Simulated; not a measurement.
# Bi2Na6, PBE: a self-consistent calculation at fixed positions

Program: an electronic-structure code (development build), plane waves with its own PAW datasets. The cell is strained, with displaced atoms. It was generated, and needn't be a real material.

## Input

Lengths are in Å, energies in eV and positions fractional. Keys for the starting density, mixing and convergence are left out.

```yaml
crystal:
  lattice:
    - [5.428172, 0.008681, -0.035671]
    - [-2.706568, 4.539993, 0.068708]
    - [-0.063217, 0.104103, 9.740889]
  atoms:
    - { symbol: Bi, position: [0.30307, 0.654199, 0.263131] }
    - { symbol: Bi, position: [0.65883, 0.387566, 0.750994] }
    - { symbol: Na, position: [0.99577, 0.002672, 0.250487] }
    - { symbol: Na, position: [0.991769, 0.010777, 0.78079] }
    - { symbol: Na, position: [0.414575, 0.728132, 0.54194] }
    - { symbol: Na, position: [0.665962, 0.370692, 0.080847] }
    - { symbol: Na, position: [0.260107, 0.639922, 0.89462] }
    - { symbol: Na, position: [0.729418, 0.298283, 0.40214] }
kpoints:
  mp_grid: { grid: [4, 4, 2], shift: [0.5, 0.5, 0.0] }
magnetization:
  spin_polarized: false
scf:
  occupations: { method: fermi_dirac, width: 0.0437 }
  lower_state_search: "off"
hamiltonian:
  pseudopotentials: { kind: paw }
  xc: pbe
basis:
  ecutwfc: 420
```

## Result

- Free energy: -33713.8967 eV per cell, -4214.2371 eV per atom (its zero depends on the PAW datasets)
- Energy extrapolated to zero smearing: -33713.8967 eV per cell
- Valence electrons: 84
- k-points at the start of the run: 16
- Spin: not polarised

Electrons near each atom are the smooth valence density's integral over a sphere (radii in Å: Bi 1.40, Na 1.40). The spheres may overlap, only waves up to 11 Å⁻¹ are summed, and the values aren't ionic charges.

| Atom | Electrons |
|---|---|
| Bi 1 | 12.99 |
| Bi 2 | 12.94 |
| Na 3 | 8.33 |
| Na 4 | 8.33 |
| Na 5 | 8.31 |
| Na 6 | 8.24 |
| Na 7 | 8.26 |
| Na 8 | 8.29 |

Long-wave Fourier components of the smooth valence density, as its integral over the cell times exp(-iG·r), in electrons:

| h k l | d, Å | Re | Im |
|---|---|---|---|
| 0 0 1 | 9.739 | -0.48 | -1.69 |
| 0 0 2 | 4.869 | -23.0 | 9.39 |
| 1 0 0 | 4.667 | -6.57 | 2.01 |
| 1 -1 0 | 4.653 | -10.7 | 0.83 |
| 0 1 0 | 4.543 | -13.2 | 1.96 |
| 1 -1 -1 | 4.235 | -4.39 | -12.5 |
| 1 0 -1 | 4.209 | 11.3 | 0.42 |
| 1 0 1 | 4.209 | -1.38 | -3.62 |
| 1 -1 1 | 4.162 | 12.4 | -1.35 |
| 0 1 1 | 4.152 | 0.26 | -4.01 |
| 0 1 -1 | 4.083 | -7.23 | -0.74 |
| 1 -1 -2 | 3.402 | -7.93 | 8.98 |
| 1 0 -2 | 3.369 | -17.8 | -5.82 |
| 1 0 2 | 3.369 | -8.42 | 7.81 |

This state isn't known to be the ground state.
